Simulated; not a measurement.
# Ag2O3Co, HSE06: a self-consistent calculation at fixed positions

Program: an electronic-structure code (development build), plane waves with its own PAW datasets. The cell is a known structure type with other elements put in, at an estimated volume. It was generated, and needn't be a real material.

## Input

Lengths are in Å, energies in eV and positions fractional. Keys for the starting density, mixing and convergence are left out.

```yaml
crystal:
  lattice:
    - [2.25999308, 2.31546108, 0.0]
    - [2.25999308, -2.31546108, 0.0]
    - [1.43026826, 0.0, -10.1128778]
  atoms:
    - { symbol: Ag, position: [0.433, 0.433, 0.728] }
    - { symbol: Ag, position: [0.567, 0.567, 0.272] }
    - { symbol: O, position: [0.0, 0.0, 0.657] }
    - { symbol: O, position: [0.0, 0.0, 0.343] }
    - { symbol: Co, position: [0.0, 0.0, 0.5], spin: 3.0 }
    - { symbol: O, position: [0.5, 0.5, 0.5] }
kpoints:
  mp_grid: { grid: [3, 3, 1], shift: [0, 0, 0] }
magnetization:
  spin_polarized: true
scf:
  occupations: { method: fermi_dirac }
hamiltonian:
  pseudopotentials: { kind: paw }
  xc: hse06
basis:
  ecutwfc: 420
```

## Result

The hybrid ran on the mesh above. Its free energy and density were then corrected to a 6×6×2 mesh, by adding the change that a PBE run showed between the two meshes.

- Free energy: -22005.6349 eV per cell, -3667.6058 eV per atom (its zero depends on the PAW datasets)
- Valence electrons: 73
- k-points at the start of the run: 4
- Spin: collinear
- Total spin moment of the cell: about 3.2 μB

Electrons near each atom are the smooth valence density's integral over a sphere (radii in Å: Ag 1.40, O 0.95, Co 1.39). The spheres may overlap, only waves up to 11 Å⁻¹ are summed, and the values aren't ionic charges. The spin moments are the program's own, from other spheres that don't overlap.

| Atom | Electrons | Spin moment, μB |
|---|---|---|
| Ag 1 | 17.98 | 0.03 |
| Ag 2 | 17.98 | 0.03 |
| O 3 | 5.81 | 0.23 |
| O 4 | 5.81 | 0.23 |
| Co 5 | 18.28 | 2.04 |
| O 6 | 5.58 | 0.00 |

Long-wave Fourier components of the smooth valence density, as its integral over the cell times exp(-iG·r), in electrons:

| h k l | d, Å | Re | Im |
|---|---|---|---|
| 0 0 1 | 10.113 | -33.9 | 0.00 |
| 0 0 2 | 5.056 | -15.3 | 0.00 |
| 0 0 3 | 3.371 | 2.66 | 0.00 |
| 1 0 0 | 3.218 | -6.89 | 0.00 |
| 0 1 0 | 3.218 | -6.89 | 0.00 |
| 0 1 1 | 3.160 | 0.86 | 0.00 |
| 1 0 1 | 3.160 | 0.86 | 0.00 |
| 1 0 -1 | 2.981 | -19.8 | 0.00 |
| 0 1 -1 | 2.981 | -19.8 | 0.00 |
| 0 1 2 | 2.848 | 23.0 | 0.00 |
| 1 0 2 | 2.848 | 23.0 | 0.00 |
| 0 1 -2 | 2.599 | 26.6 | 0.00 |
| 1 0 -2 | 2.599 | 26.6 | 0.00 |
| 0 0 4 | 2.528 | 28.6 | 0.00 |

This state isn't known to be the ground state. A hybrid can settle in a wrong state on a partly filled d or f shell, so these values are doubtful.
